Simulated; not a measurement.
# Sm2Pd4Ga4, PBE: a self-consistent calculation at fixed positions

Program: an electronic-structure code (development build), plane waves with its own PAW datasets. The cell is strained, with displaced atoms. It was generated, and needn't be a real material.

## Input

Lengths are in Å, energies in eV and positions fractional. Keys for the starting density, mixing and convergence are left out.

```yaml
crystal:
  lattice:
    - [-0.105791, 8.498768, -0.049826]
    - [4.329146, -0.052896, 0.044147]
    - [2.083614, 2.129006, -5.244046]
  atoms:
    - { symbol: Sm, position: [0.027965, 0.955446, 0.972948] }
    - { symbol: Sm, position: [0.473305, 0.948244, 0.021684] }
    - { symbol: Pd, position: [0.357452, 0.190528, 0.498795] }
    - { symbol: Pd, position: [0.877097, 0.277716, 0.531951] }
    - { symbol: Pd, position: [0.114747, 0.857025, 0.498575] }
    - { symbol: Pd, position: [0.628001, 0.692018, 0.484221] }
    - { symbol: Ga, position: [0.199715, 0.388969, 0.254273] }
    - { symbol: Ga, position: [0.681993, 0.320117, 0.241628] }
    - { symbol: Ga, position: [0.326328, 0.615576, 0.83059] }
    - { symbol: Ga, position: [0.798693, 0.580251, 0.740677] }
kpoints:
  mp_grid: { grid: [3, 5, 4], shift: [0.5, 0.0, 0.5] }
magnetization:
  spin_polarized: false
scf:
  occupations: { method: fermi_dirac }
  lower_state_search: "off"
hamiltonian:
  pseudopotentials: { kind: paw }
  xc: pbe
basis:
  ecutwfc: 420
```

## Result

- Free energy: -59507.3913 eV per cell, -5950.7391 eV per atom (its zero depends on the PAW datasets)
- Energy extrapolated to zero smearing: -59506.5227 eV per cell
- Valence electrons: 156
- k-points at the start of the run: 30
- Spin: not polarised

Electrons near each atom are the smooth valence density's integral over a sphere (radii in Å: Sm 1.40, Pd 1.40, Ga 1.40). The spheres may overlap, only waves up to 11 Å⁻¹ are summed, and the values aren't ionic charges.

| Atom | Electrons |
|---|---|
| Sm 1 | 13.65 |
| Sm 2 | 13.72 |
| Pd 3 | 17.49 |
| Pd 4 | 17.58 |
| Pd 5 | 17.55 |
| Pd 6 | 17.38 |
| Ga 7 | 12.78 |
| Ga 8 | 12.14 |
| Ga 9 | 12.37 |
| Ga 10 | 12.70 |

Long-wave Fourier components of the smooth valence density, as its integral over the cell times exp(-iG·r), in electrons:

| h k l | d, Å | Re | Im |
|---|---|---|---|
| 1 0 0 | 7.846 | -0.78 | -4.99 |
| 1 0 1 | 5.434 | -9.03 | -1.32 |
| 0 0 1 | 5.253 | -31.5 | 0.30 |
| 0 1 0 | 4.030 | -2.02 | -0.36 |
| 0 1 1 | 3.973 | -12.3 | 8.54 |
| 2 0 1 | 3.954 | -11.3 | 5.78 |
| 2 0 0 | 3.923 | -10.7 | 0.18 |
| 1 -1 0 | 3.846 | 3.42 | -13.6 |
| 1 0 -1 | 3.750 | -1.53 | -13.2 |
| 1 1 1 | 3.748 | 14.1 | 19.5 |
| 1 1 0 | 3.371 | 6.76 | -17.8 |
| 1 -1 -1 | 3.370 | -12.5 | 11.3 |
| 2 -1 0 | 3.069 | 9.45 | -15.2 |
| 2 1 1 | 2.995 | 7.20 | 5.13 |

This state isn't known to be the ground state.
